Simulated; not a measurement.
# Zn2Mn4F8, LDA: a self-consistent calculation at fixed positions

Program: an electronic-structure code (development build), plane waves with its own PAW datasets. The cell is a known structure type with other elements put in, at an estimated volume. It was generated, and needn't be a real material.

## Input

Lengths are in Å, energies in eV and positions fractional. Keys for the starting density, mixing and convergence are left out.

```yaml
crystal:
  lattice:
    - [0.0, 6.083748, 0.0]
    - [6.083748, 0.0, 0.0]
    - [3.041874, 3.041874, -4.909952]
  atoms:
    - { symbol: Zn, position: [0.0, 0.0, 0.0] }
    - { symbol: Zn, position: [0.75, 0.25, 0.5] }
    - { symbol: Mn, position: [0.875, 0.625, 0.75] }
    - { symbol: Mn, position: [0.375, 0.625, 0.25] }
    - { symbol: Mn, position: [0.375, 0.625, 0.75] }
    - { symbol: Mn, position: [0.375, 0.125, 0.25] }
    - { symbol: F, position: [0.613, 0.386, 0.228] }
    - { symbol: F, position: [0.136, 0.409, 0.728] }
    - { symbol: F, position: [0.159, 0.386, 0.228] }
    - { symbol: F, position: [0.136, 0.863, 0.728] }
    - { symbol: F, position: [0.137, 0.864, 0.272] }
    - { symbol: F, position: [0.614, 0.387, 0.772] }
    - { symbol: F, position: [0.591, 0.864, 0.272] }
    - { symbol: F, position: [0.614, 0.841, 0.772] }
kpoints:
  mp_grid: { grid: [4, 4, 4], shift: [0.0, 0.0, 0.5] }
magnetization:
  spin_polarized: false
scf:
  occupations: { method: fermi_dirac }
  lower_state_search: "off"
hamiltonian:
  pseudopotentials: { kind: paw }
  xc: lda
basis:
  ecutwfc: 420
```

## Result

- Free energy: -28195.3103 eV per cell, -2013.9507 eV per atom (its zero depends on the PAW datasets)
- Energy extrapolated to zero smearing: -28194.7871 eV per cell
- Valence electrons: 140
- k-points at the start of the run: 11
- Spin: not polarised

Electrons near each atom are the smooth valence density's integral over a sphere (radii in Å: Zn 1.40, Mn 1.40, F 0.96). The spheres may overlap, only waves up to 11 Å⁻¹ are summed, and the values aren't ionic charges.

| Atom | Electrons |
|---|---|
| Zn 1 | 11.12 |
| Zn 2 | 11.12 |
| Mn 3 | 14.43 |
| Mn 4 | 14.43 |
| Mn 5 | 14.43 |
| Mn 6 | 14.43 |
| F 7 | 6.67 |
| F 8 | 6.67 |
| F 9 | 6.67 |
| F 10 | 6.67 |
| F 11 | 6.67 |
| F 12 | 6.67 |
| F 13 | 6.67 |
| F 14 | 6.67 |

Long-wave Fourier components of the smooth valence density, as its integral over the cell times exp(-iG·r), in electrons:

| h k l | d, Å | Re | Im |
|---|---|---|---|
| 0 1 0 | 5.172 | -11.8 | 11.8 |
| 0 1 1 | 5.172 | -11.8 | -11.8 |
| 1 0 0 | 5.172 | -11.8 | -11.8 |
| 1 0 1 | 5.172 | -11.8 | 11.8 |
| 1 1 0 | 3.236 | 18.3 | 0.00 |
| 1 1 2 | 3.236 | 18.3 | 0.00 |
| 1 -1 1 | 3.236 | 18.3 | 0.00 |
| 1 -1 -1 | 3.236 | 18.3 | 0.00 |
| 0 2 1 | 3.042 | 17.8 | 0.00 |
| 2 0 1 | 3.042 | 17.8 | 0.00 |
| 0 1 2 | 2.883 | 21.6 | -21.6 |
| 0 1 -1 | 2.883 | 21.6 | 21.6 |
| 1 0 2 | 2.883 | 21.6 | 21.6 |
| 1 0 -1 | 2.883 | 21.6 | -21.6 |

This state isn't known to be the ground state.
